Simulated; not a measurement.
# Li4Be2Si2O8, a composed functional: a self-consistent calculation at fixed positions

Program: an electronic-structure code (development build), plane waves with its own PAW datasets. The cell is strained, with displaced atoms. It was generated, and needn't be a real material.

## Input

Lengths are in Å, energies in eV and positions fractional. Keys for the starting density, mixing and convergence are left out.

```yaml
crystal:
  lattice:
    - [4.570448, 0.074418, -0.067401]
    - [0.078711, 4.788592, -0.026936]
    - [-0.122765, -0.033918, 6.058115]
  atoms:
    - { symbol: Li, position: [0.010083, 0.159407, 0.563507] }
    - { symbol: Li, position: [0.496832, 0.829224, 0.043989] }
    - { symbol: Li, position: [0.502257, 0.32442, 0.734177] }
    - { symbol: Li, position: [0.99443, 0.675365, 0.229946] }
    - { symbol: Be, position: [0.524596, 0.322458, 0.232414] }
    - { symbol: Be, position: [0.007711, 0.676635, 0.738997] }
    - { symbol: Si, position: [0.984192, 0.171842, 0.995171] }
    - { symbol: Si, position: [0.497794, 0.833152, 0.496157] }
    - { symbol: O, position: [0.358235, 0.167539, 0.050382] }
    - { symbol: O, position: [0.842129, 0.837603, 0.55911] }
    - { symbol: O, position: [0.426243, 0.138275, 0.46076] }
    - { symbol: O, position: [0.919902, 0.858883, 0.953541] }
    - { symbol: O, position: [0.427486, 0.65506, 0.232819] }
    - { symbol: O, position: [0.908373, 0.358404, 0.742025] }
    - { symbol: O, position: [0.83838, 0.344478, 0.20023] }
    - { symbol: O, position: [0.343653, 0.649525, 0.710281] }
kpoints:
  mp_grid: { grid: [4, 4, 3], shift: [0.0, 0.0, 0.0] }
magnetization:
  spin_polarized: false
scf:
  occupations: { method: methfessel_paxton, width: 0.0243 }
  lower_state_search: "off"
hamiltonian:
  pseudopotentials: { kind: paw }
  xc: { exchange: { rpbe: 0.49, slater: 0.51 }, correlation: pbesol }
basis:
  ecutwfc: 420
```

## Result

- Free energy: -6718.9000 eV per cell, -419.9312 eV per atom (its zero depends on the PAW datasets)
- Energy extrapolated to zero smearing: -6718.9000 eV per cell
- Valence electrons: 72
- k-points at the start of the run: 26
- Spin: not polarised

Electrons near each atom are the smooth valence density's integral over a sphere (radii in Å: Li 1.40, Be 1.31, Si 1.40, O 0.95). The spheres may overlap, only waves up to 11 Å⁻¹ are summed, and the values aren't ionic charges.

| Atom | Electrons |
|---|---|
| Li 1 | 5.50 |
| Li 2 | 5.80 |
| Li 3 | 4.49 |
| Li 4 | 4.01 |
| Be 5 | 5.46 |
| Be 6 | 5.56 |
| Si 7 | 6.70 |
| Si 8 | 6.96 |
| O 9 | 5.89 |
| O 10 | 5.98 |
| O 11 | 5.97 |
| O 12 | 5.96 |
| O 13 | 5.87 |
| O 14 | 5.89 |
| O 15 | 5.96 |
| O 16 | 5.85 |

Long-wave Fourier components of the smooth valence density, as the integral over the cell of the density times exp(-iG·r), in electrons:

| h k l | d, Å | Re | Im |
|---|---|---|---|
| 0 0 1 | 6.055 | 0.94 | 1.01 |
| 0 1 0 | 4.787 | 1.13 | 0.19 |
| 1 0 0 | 4.566 | -1.08 | 1.36 |
| 0 1 -1 | 3.774 | 0.70 | -1.21 |
| 0 1 1 | 3.736 | -1.96 | -1.38 |
| 1 0 -1 | 3.708 | 3.81 | -7.74 |
| 1 0 1 | 3.587 | 2.34 | 5.72 |
| 1 1 0 | 3.359 | 0.28 | -0.56 |
| 1 -1 0 | 3.252 | -0.52 | 0.17 |
| 0 0 2 | 3.028 | -1.75 | -10.9 |
| 1 1 -1 | 2.979 | 5.37 | -4.11 |
| 1 1 1 | 2.897 | -2.50 | 0.10 |
| 1 -1 -1 | 2.886 | 3.59 | -4.21 |
| 1 -1 1 | 2.844 | -2.88 | 0.59 |

This state isn't known to be the ground state.
